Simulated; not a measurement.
# SmCl2, LDA +U with spin-orbit coupling: a self-consistent calculation at fixed positions

Program: an electronic-structure code (development build), plane waves with its own PAW datasets. The cell is a known structure type with other elements put in, at an estimated volume, with no exact symmetry. It was generated, and needn't be a real material.

## Input

Lengths are in Å, energies in eV and positions fractional. Keys for the starting density, mixing and convergence are left out.

```yaml
crystal:
  lattice:
    - [0.0, 3.40422508, 3.40422508]
    - [3.40422508, 0.0, 3.40422508]
    - [3.40422508, 3.40422508, 0.0]
  atoms:
    - { symbol: Sm, position: [0.003715247, 0.988849602, 0.998790209] }
    - { symbol: Cl, position: [0.247718483, 0.243866786, 0.249640127] }
    - { symbol: Cl, position: [0.753271167, 0.748169857, 0.759556417] }
kpoints:
  mp_grid: { grid: [5, 5, 5], shift: [0.0, 0.0, 0.0] }
magnetization:
  noncollinear: true
  spin_orbit: true
scf:
  occupations: { method: gaussian, width: 0.0285 }
hamiltonian:
  pseudopotentials: { kind: paw_fr }
  xc: lda
  hubbard:
    projectors: all-electron-ortho-atomic
    sites: [{ species: Sm, l: f, u_eff: 2.74 }]
basis:
  ecutwfc: 420
```

## Result

- Free energy: -10147.5592 eV per cell, -3382.5197 eV per atom (its zero depends on the PAW datasets)
- Energy extrapolated to zero smearing: -10147.5592 eV per cell
- Valence electrons: 30
- k-points at the start of the run: 63
- Spin: spinor wavefunctions, with every site's spin moment under 0.01 μB

Electrons near each atom are the smooth valence density's integral over a sphere (radii in Å: Sm 1.40, Cl 1.28). The spheres may overlap, only waves up to 11 Å⁻¹ are summed, and the values aren't ionic charges.

| Atom | Electrons |
|---|---|
| Sm 1 | 13.76 |
| Cl 2 | 6.24 |
| Cl 3 | 6.24 |

Eigenvalues of the Hubbard occupation matrices (spin and orbital together):

- Sm 1 4f: 0.00 0.00 0.00 0.00 0.00 0.00 0.01 0.01 0.98 0.98 0.98 0.98 0.99 0.99

Long-wave Fourier components of the smooth valence density, as the integral over the cell of the density times exp(-iG·r), in electrons:

| h k l | d, Å | Re | Im |
|---|---|---|---|
| 0 0 1 | 3.931 | 11.2 | 0.07 |
| 0 1 0 | 3.931 | 11.0 | 0.76 |
| 1 0 0 | 3.931 | 11.0 | -0.25 |
| 1 1 1 | 3.931 | 10.3 | 0.59 |
| 0 1 1 | 3.404 | 1.53 | 0.80 |
| 1 0 1 | 3.404 | 1.57 | 0.11 |
| 1 1 0 | 3.404 | 1.55 | 0.28 |
| 0 1 -1 | 2.407 | 11.7 | 0.69 |
| 1 0 -1 | 2.407 | 11.7 | -0.09 |
| 1 1 2 | 2.407 | 11.7 | 0.26 |
| 1 2 1 | 2.407 | 11.6 | 0.95 |
| 1 -1 0 | 2.407 | 11.7 | -0.78 |
| 2 1 1 | 2.407 | 11.7 | 0.17 |
| 0 1 2 | 2.053 | 5.25 | 0.48 |

A later search on this cell and these settings reached a lower state, so the state above isn't the ground state. An open f shell has many self-consistent states, and a run often ends in a higher one.
